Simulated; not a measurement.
# OsF6K, PBE: a self-consistent calculation at fixed positions

Program: an electronic-structure code (development build), plane waves with its own PAW datasets. The cell is strained, with displaced atoms. It was generated, and needn't be a real material.

## Input

Lengths are in Å, energies in eV and positions fractional. Keys for the starting density, mixing and convergence are left out.

```yaml
crystal:
  lattice:
    - [5.130349, -0.00058, -0.014526]
    - [-0.641803, 5.116838, -0.00767]
    - [-0.655409, -0.740191, 5.02605]
  atoms:
    - { symbol: Os, position: [0.977301, 0.001519, 0.996679] }
    - { symbol: F, position: [0.722092, 0.762975, 0.126042] }
    - { symbol: F, position: [0.089319, 0.726132, 0.770519] }
    - { symbol: F, position: [0.772055, 0.100771, 0.726] }
    - { symbol: F, position: [0.274789, 0.215912, 0.894666] }
    - { symbol: F, position: [0.923081, 0.279993, 0.214651] }
    - { symbol: F, position: [0.227562, 0.901192, 0.293966] }
    - { symbol: K, position: [0.502386, 0.474206, 0.483692] }
kpoints:
  mp_grid: { grid: [4, 4, 4], shift: [0.5, 0.0, 0.0] }
magnetization:
  spin_polarized: false
scf:
  occupations: { method: fermi_dirac }
  lower_state_search: "off"
hamiltonian:
  pseudopotentials: { kind: paw }
  xc: pbe
basis:
  ecutwfc: 420
```

## Result

- Free energy: -17771.8409 eV per cell, -2221.4801 eV per atom (its zero depends on the PAW datasets)
- Energy extrapolated to zero smearing: -17771.6483 eV per cell
- Valence electrons: 67
- k-points at the start of the run: 32
- Spin: not polarised

Electrons near each atom are the smooth valence density's integral over a sphere (radii in Å: Os 1.40, F 0.96, K 1.40). The spheres may overlap, only waves up to 11 Å⁻¹ are summed, and the values aren't ionic charges.

| Atom | Electrons |
|---|---|
| Os 1 | 15.90 |
| F 2 | 6.69 |
| F 3 | 6.70 |
| F 4 | 6.77 |
| F 5 | 6.69 |
| F 6 | 6.79 |
| F 7 | 6.66 |
| K 8 | 7.78 |

Long-wave Fourier components of the smooth valence density, as the integral over the cell of the density times exp(-iG·r), in electrons:

| h k l | d, Å | Re | Im |
|---|---|---|---|
| 0 1 0 | 5.061 | 15.8 | -1.05 |
| 1 0 0 | 5.034 | 16.1 | 1.27 |
| 0 0 1 | 5.023 | 14.6 | -0.83 |
| 0 1 -1 | 3.861 | 12.5 | -2.04 |
| 1 -1 0 | 3.857 | 14.7 | -0.08 |
| 1 0 -1 | 3.854 | 14.5 | 0.93 |
| 1 1 0 | 3.337 | 15.4 | 0.94 |
| 0 1 1 | 3.328 | 16.9 | 0.89 |
| 1 0 1 | 3.317 | 16.9 | 2.49 |
| 1 1 -1 | 3.071 | 12.6 | -1.11 |
| 1 -1 -1 | 3.062 | 10.6 | 4.05 |
| 1 -1 1 | 3.056 | 12.4 | 1.40 |
| 1 1 1 | 2.558 | -21.3 | 0.65 |
| 0 2 0 | 2.530 | -4.11 | 0.28 |

This state isn't known to be the ground state.
